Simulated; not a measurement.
# Ho2B4C4F4O4Cl4Pb8, RPBE: a self-consistent calculation at fixed positions

Program: an electronic-structure code (development build), plane waves with its own PAW datasets. The cell is a stack of two films. It was generated, and needn't be a real material.

## Input

Lengths are in Å, energies in eV and positions fractional. Keys for the starting density, mixing and convergence are left out.

```yaml
crystal:
  lattice:
    - [5.566366, 5.1e-05, 7.3e-05]
    - [-5.1e-05, -5.579052, 2.3e-05]
    - [0.000222, -6.9e-05, 16.995696]
  atoms:
    - { symbol: Ho, position: [0.290515, 0.956878, 0.051212] }
    - { symbol: Ho, position: [0.786937, 0.4608, 0.050393] }
    - { symbol: B, position: [0.154968, 0.315519, 0.151003] }
    - { symbol: B, position: [0.651433, 0.08702, 0.152129] }
    - { symbol: B, position: [0.432784, 0.596597, 0.144975] }
    - { symbol: B, position: [0.922524, 0.818397, 0.144347] }
    - { symbol: C, position: [0.952436, 0.111146, 0.148089] }
    - { symbol: C, position: [0.471219, 0.290091, 0.143706] }
    - { symbol: C, position: [0.653617, 0.780295, 0.1428] }
    - { symbol: C, position: [0.126875, 0.62857, 0.144812] }
    - { symbol: F, position: [0.200068, 0.130069, 0.549428] }
    - { symbol: F, position: [0.685245, 0.134539, 0.952522] }
    - { symbol: F, position: [0.686871, 0.122386, 0.549478] }
    - { symbol: F, position: [0.197192, 0.121441, 0.945429] }
    - { symbol: O, position: [0.206739, 0.626034, 0.554142] }
    - { symbol: O, position: [0.688192, 0.61543, 0.9525] }
    - { symbol: O, position: [0.694332, 0.614774, 0.549805] }
    - { symbol: O, position: [0.184206, 0.617934, 0.955337] }
    - { symbol: Cl, position: [0.435249, 0.402862, 0.359042] }
    - { symbol: Cl, position: [0.942611, 0.404556, 0.748559] }
    - { symbol: Cl, position: [0.939551, 0.852554, 0.348045] }
    - { symbol: Cl, position: [0.425827, 0.831872, 0.751692] }
    - { symbol: Pb, position: [0.95048, 0.414284, 0.461987] }
    - { symbol: Pb, position: [0.435595, 0.395219, 0.871529] }
    - { symbol: Pb, position: [0.448381, 0.816115, 0.469996] }
    - { symbol: Pb, position: [0.953739, 0.85423, 0.869949] }
    - { symbol: Pb, position: [0.934371, 0.407988, 0.239732] }
    - { symbol: Pb, position: [0.462297, 0.39771, 0.635229] }
    - { symbol: Pb, position: [0.435384, 0.856449, 0.237696] }
    - { symbol: Pb, position: [0.948364, 0.833976, 0.633751] }
kpoints:
  mp_grid: { grid: [3, 3, 1], shift: [0.0, 0.0, 0.5] }
magnetization:
  spin_polarized: false
scf:
  occupations: { method: fermi_dirac }
  lower_state_search: "off"
hamiltonian:
  pseudopotentials: { kind: paw }
  xc: rpbe
basis:
  ecutwfc: 420
```

## Result

- Free energy: -129523.1105 eV per cell, -4317.4370 eV per atom (its zero depends on the PAW datasets)
- Energy extrapolated to zero smearing: -129522.4009 eV per cell
- Valence electrons: 262
- k-points at the start of the run: 5
- Spin: not polarised

Electrons near each atom are the smooth valence density's integral over a sphere (radii in Å: Ho 1.40, B 1.15, C 1.06, F 0.96, O 0.95, Cl 1.28, Pb 1.40). The spheres may overlap, only waves up to 11 Å⁻¹ are summed, and the values aren't ionic charges.

| Atom | Electrons |
|---|---|
| Ho 1 | 19.05 |
| Ho 2 | 19.27 |
| B 3 | 3.53 |
| B 4 | 3.62 |
| B 5 | 3.51 |
| B 6 | 3.79 |
| C 7 | 4.17 |
| C 8 | 4.05 |
| C 9 | 4.40 |
| C 10 | 4.14 |
| F 11 | 6.68 |
| F 12 | 6.69 |
| F 13 | 6.69 |
| F 14 | 6.76 |
| O 15 | 5.65 |
| O 16 | 5.68 |
| O 17 | 5.67 |
| O 18 | 5.55 |
| Cl 19 | 6.20 |
| Cl 20 | 6.20 |
| Cl 21 | 6.20 |
| Cl 22 | 6.20 |
| Pb 23 | 11.81 |
| Pb 24 | 11.87 |
| Pb 25 | 11.94 |
| Pb 26 | 11.83 |
| Pb 27 | 12.29 |
| Pb 28 | 11.86 |
| Pb 29 | 12.34 |
| Pb 30 | 11.85 |

Long-wave Fourier components of the smooth valence density, as its integral over the cell times exp(-iG·r), in electrons:

| h k l | d, Å | Re | Im |
|---|---|---|---|
| 0 0 1 | 16.996 | 23.5 | -8.79 |
| 0 0 2 | 8.498 | 42.8 | -29.0 |
| 0 0 3 | 5.665 | -10.8 | 21.0 |
| 0 1 0 | 5.579 | -14.2 | 12.5 |
| 1 0 0 | 5.566 | -1.02 | -0.51 |
| 0 1 1 | 5.301 | 6.32 | -5.24 |
| 0 1 -1 | 5.301 | 5.18 | -3.79 |
| 1 0 1 | 5.290 | 2.66 | -1.05 |
| 1 0 -1 | 5.290 | -1.25 | 0.52 |
| 0 1 2 | 4.664 | 1.73 | -5.42 |
| 0 1 -2 | 4.664 | 0.59 | -1.22 |
| 1 0 2 | 4.656 | -0.33 | 1.76 |
| 1 0 -2 | 4.656 | -5.48 | -1.91 |
| 0 0 4 | 4.249 | 1.09 | -3.93 |

This state isn't known to be the ground state.
